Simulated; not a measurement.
# Sr2Ti2O6, r2SCAN: a self-consistent calculation at fixed positions

Program: an electronic-structure code (development build), plane waves with its own PAW datasets. The cell matches entry 1512124 of the Crystallography Open Database, at 1.007 times its volume per atom.

## Input

Lengths are in Å, energies in eV and positions fractional. Keys for the starting density, mixing and convergence are left out.

```yaml
crystal:
  lattice:
    - [7.81622889, 0.0, 0.0]
    - [0.0, 3.90811445, 0.0]
    - [0.0, 0.0, 3.90811445]
  atoms:
    - { symbol: Sr, position: [0.25, 0.5, 0.5] }
    - { symbol: Sr, position: [0.75, 0.5, 0.5] }
    - { symbol: Ti, position: [0.0, 0.0, 0.0] }
    - { symbol: Ti, position: [0.5, 0.0, 0.0] }
    - { symbol: O, position: [0.25, 0.0, 0.0] }
    - { symbol: O, position: [0.75, 0.0, 0.0] }
    - { symbol: O, position: [0.0, 0.5, 0.0] }
    - { symbol: O, position: [0.5, 0.5, 0.0] }
    - { symbol: O, position: [0.0, 0.0, 0.5] }
    - { symbol: O, position: [0.5, 0.0, 0.5] }
kpoints:
  mp_grid: { grid: [3, 5, 5], shift: [0.0, 0.0, 0.0] }
magnetization:
  spin_polarized: false
scf:
  occupations: { method: fermi_dirac }
hamiltonian:
  pseudopotentials: { kind: paw }
  xc: r2scan
basis:
  ecutwfc: 500
```

## Result

- Free energy: -15549.4427 eV per cell, -1554.9443 eV per atom (its zero depends on the PAW datasets)
- Energy extrapolated to zero smearing: -15549.4427 eV per cell
- Valence electrons: 80
- k-points at the start of the run: 12
- Spin: not polarised

Electrons near each atom are the smooth valence density's integral over a sphere (radii in Å: Sr 1.40, Ti 1.40, O 0.95). The spheres may overlap, only waves up to 11 Å⁻¹ are summed, and the values aren't ionic charges.

| Atom | Electrons |
|---|---|
| Sr 1 | 8.04 |
| Sr 2 | 8.04 |
| Ti 3 | 12.00 |
| Ti 4 | 12.00 |
| O 5 | 5.77 |
| O 6 | 5.77 |
| O 7 | 5.78 |
| O 8 | 5.78 |
| O 9 | 5.78 |
| O 10 | 5.78 |

Long-wave Fourier components of the smooth valence density, as its integral over the cell times exp(-iG·r), in electrons:

| h k l | d, Å | Re | Im |
|---|---|---|---|
| 0 0 1 | 3.908 | 15.2 | 0.00 |
| 0 1 0 | 3.908 | 15.2 | 0.00 |
| 2 0 0 | 3.908 | 15.2 | 0.00 |
| 0 1 1 | 2.764 | 13.1 | 0.00 |
| 0 1 -1 | 2.764 | 13.1 | 0.00 |
| 2 0 1 | 2.764 | 13.1 | 0.00 |
| 2 0 -1 | 2.764 | 13.1 | 0.00 |
| 2 1 0 | 2.764 | 13.1 | 0.00 |
| 2 -1 0 | 2.764 | 13.1 | 0.00 |
| 2 1 1 | 2.256 | -16.4 | 0.00 |
| 2 1 -1 | 2.256 | -16.4 | 0.00 |
| 2 -1 1 | 2.256 | -16.4 | 0.00 |
| 2 -1 -1 | 2.256 | -16.4 | 0.00 |
| 0 0 2 | 1.954 | 31.3 | 0.00 |

This state isn't known to be the ground state.
